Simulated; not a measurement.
# Ca4Si4Mg4, PBE: a self-consistent calculation at fixed positions

Program: an electronic-structure code (development build), plane waves with its own PAW datasets. The cell is strained, with displaced atoms. It was generated, and needn't be a real material.

## Input

Lengths are in Å, energies in eV and positions fractional. Keys for the starting density, mixing and convergence are left out.

```yaml
crystal:
  lattice:
    - [7.432207, -0.036919, -0.025085]
    - [-0.021865, 4.409822, -0.002152]
    - [-0.027903, -0.004043, 8.378692]
  atoms:
    - { symbol: Ca, position: [0.036011, 0.24118, 0.674903] }
    - { symbol: Ca, position: [0.481572, 0.733155, 0.169467] }
    - { symbol: Ca, position: [0.513316, 0.266953, 0.83649] }
    - { symbol: Ca, position: [0.95497, 0.72515, 0.316173] }
    - { symbol: Si, position: [0.284802, 0.253679, 0.392545] }
    - { symbol: Si, position: [0.215469, 0.705935, 0.891471] }
    - { symbol: Si, position: [0.767245, 0.22794, 0.13099] }
    - { symbol: Si, position: [0.734953, 0.696679, 0.591082] }
    - { symbol: Mg, position: [0.150234, 0.320956, 0.050362] }
    - { symbol: Mg, position: [0.413376, 0.72868, 0.579743] }
    - { symbol: Mg, position: [0.666311, 0.305672, 0.443138] }
    - { symbol: Mg, position: [0.8729, 0.727051, 0.899414] }
kpoints:
  mp_grid: { grid: [3, 4, 2], shift: [0.0, 0.0, 0.5] }
magnetization:
  spin_polarized: false
scf:
  occupations: { method: fermi_dirac }
  lower_state_search: "off"
hamiltonian:
  pseudopotentials: { kind: paw }
  xc: pbe
basis:
  ecutwfc: 420
```

## Result

- Free energy: -17508.0770 eV per cell, -1459.0064 eV per atom (its zero depends on the PAW datasets)
- Energy extrapolated to zero smearing: -17508.0369 eV per cell
- Valence electrons: 96
- k-points at the start of the run: 12
- Spin: not polarised

Electrons near each atom are the smooth valence density's integral over a sphere (radii in Å: Ca 1.40, Si 1.40, Mg 1.40). The spheres may overlap, only waves up to 11 Å⁻¹ are summed, and the values aren't ionic charges.

| Atom | Electrons |
|---|---|
| Ca 1 | 8.48 |
| Ca 2 | 8.46 |
| Ca 3 | 8.46 |
| Ca 4 | 8.49 |
| Si 5 | 3.11 |
| Si 6 | 3.42 |
| Si 7 | 3.20 |
| Si 8 | 3.49 |
| Mg 9 | 9.16 |
| Mg 10 | 9.07 |
| Mg 11 | 9.26 |
| Mg 12 | 8.98 |

Long-wave Fourier components of the smooth valence density, as the integral over the cell of the density times exp(-iG·r), in electrons:

| h k l | d, Å | Re | Im |
|---|---|---|---|
| 0 0 1 | 8.379 | 0.16 | 2.76 |
| 1 0 0 | 7.432 | -1.12 | 2.66 |
| 1 0 -1 | 5.578 | 5.38 | -5.89 |
| 1 0 1 | 5.541 | 8.97 | -5.02 |
| 0 1 0 | 4.410 | -12.2 | 0.90 |
| 0 0 2 | 4.189 | 5.29 | 1.23 |
| 0 1 -1 | 3.904 | -6.40 | -1.30 |
| 0 1 1 | 3.901 | 4.84 | 1.08 |
| 1 -1 0 | 3.809 | 3.13 | 1.38 |
| 1 1 0 | 3.776 | -2.64 | -1.40 |
| 2 0 0 | 3.716 | 14.4 | 1.58 |
| 1 0 -2 | 3.660 | 10.5 | -5.57 |
| 1 0 2 | 3.639 | -16.1 | 3.87 |
| 1 -1 -1 | 3.471 | 7.96 | -1.47 |

This state isn't known to be the ground state.
